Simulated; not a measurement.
# Si4Pt4, PBE: a self-consistent calculation at fixed positions

Program: an electronic-structure code (development build), plane waves with its own PAW datasets. The cell is strained, with displaced atoms. It was generated, and needn't be a real material.

## Input

Lengths are in Å, energies in eV and positions fractional. Keys for the starting density, mixing and convergence are left out.

```yaml
crystal:
  lattice:
    - [5.993457, -0.012459, -0.287685]
    - [-0.011745, 5.786835, -0.044556]
    - [-0.17443, -0.028657, 3.598109]
  atoms:
    - { symbol: Si, position: [0.604669, 0.162034, 0.269613] }
    - { symbol: Si, position: [0.411441, 0.844897, 0.805206] }
    - { symbol: Si, position: [0.066109, 0.302055, 0.731986] }
    - { symbol: Si, position: [0.910892, 0.683642, 0.222249] }
    - { symbol: Pt, position: [0.165922, 0.011261, 0.253623] }
    - { symbol: Pt, position: [0.827215, 0.046167, 0.799096] }
    - { symbol: Pt, position: [0.710474, 0.468134, 0.723169] }
    - { symbol: Pt, position: [0.312596, 0.481501, 0.2766] }
kpoints:
  mp_grid: { grid: [3, 3, 5], shift: [0.5, 0.5, 0.0] }
magnetization:
  spin_polarized: false
scf:
  occupations: { method: fermi_dirac }
  lower_state_search: "off"
hamiltonian:
  pseudopotentials: { kind: paw }
  xc: pbe
basis:
  ecutwfc: 420
```

## Result

- Free energy: -52637.6553 eV per cell, -6579.7069 eV per atom (its zero depends on the PAW datasets)
- Energy extrapolated to zero smearing: -52637.6190 eV per cell
- Valence electrons: 88
- k-points at the start of the run: 23
- Spin: not polarised

Electrons near each atom are the smooth valence density's integral over a sphere (radii in Å: Si 1.40, Pt 1.40). The spheres may overlap, only waves up to 11 Å⁻¹ are summed, and the values aren't ionic charges.

| Atom | Electrons |
|---|---|
| Si 1 | 3.85 |
| Si 2 | 3.29 |
| Si 3 | 4.33 |
| Si 4 | 3.50 |
| Pt 5 | 17.34 |
| Pt 6 | 17.70 |
| Pt 7 | 17.34 |
| Pt 8 | 17.04 |

Long-wave Fourier components of the smooth valence density, as the integral over the cell of the density times exp(-iG·r), in electrons:

| h k l | d, Å | Re | Im |
|---|---|---|---|
| 1 0 0 | 5.972 | 5.71 | 1.63 |
| 0 1 0 | 5.786 | 0.69 | -10.6 |
| 1 -1 0 | 4.167 | 14.4 | 0.53 |
| 1 1 0 | 4.145 | 22.3 | -2.06 |
| 0 0 1 | 3.585 | -0.22 | -0.64 |
| 1 0 -1 | 3.213 | 41.2 | 2.06 |
| 0 1 -1 | 3.070 | 3.27 | 1.06 |
| 0 1 1 | 3.026 | 10.0 | -0.36 |
| 2 0 0 | 2.986 | -26.7 | 2.10 |
| 1 0 1 | 2.951 | -33.7 | 3.80 |
| 0 2 0 | 2.893 | 36.9 | -0.83 |
| 1 1 -1 | 2.823 | -4.63 | -1.81 |
| 1 -1 -1 | 2.796 | 0.79 | 11.6 |
| 2 -1 0 | 2.659 | 5.57 | -7.42 |

This state isn't known to be the ground state.
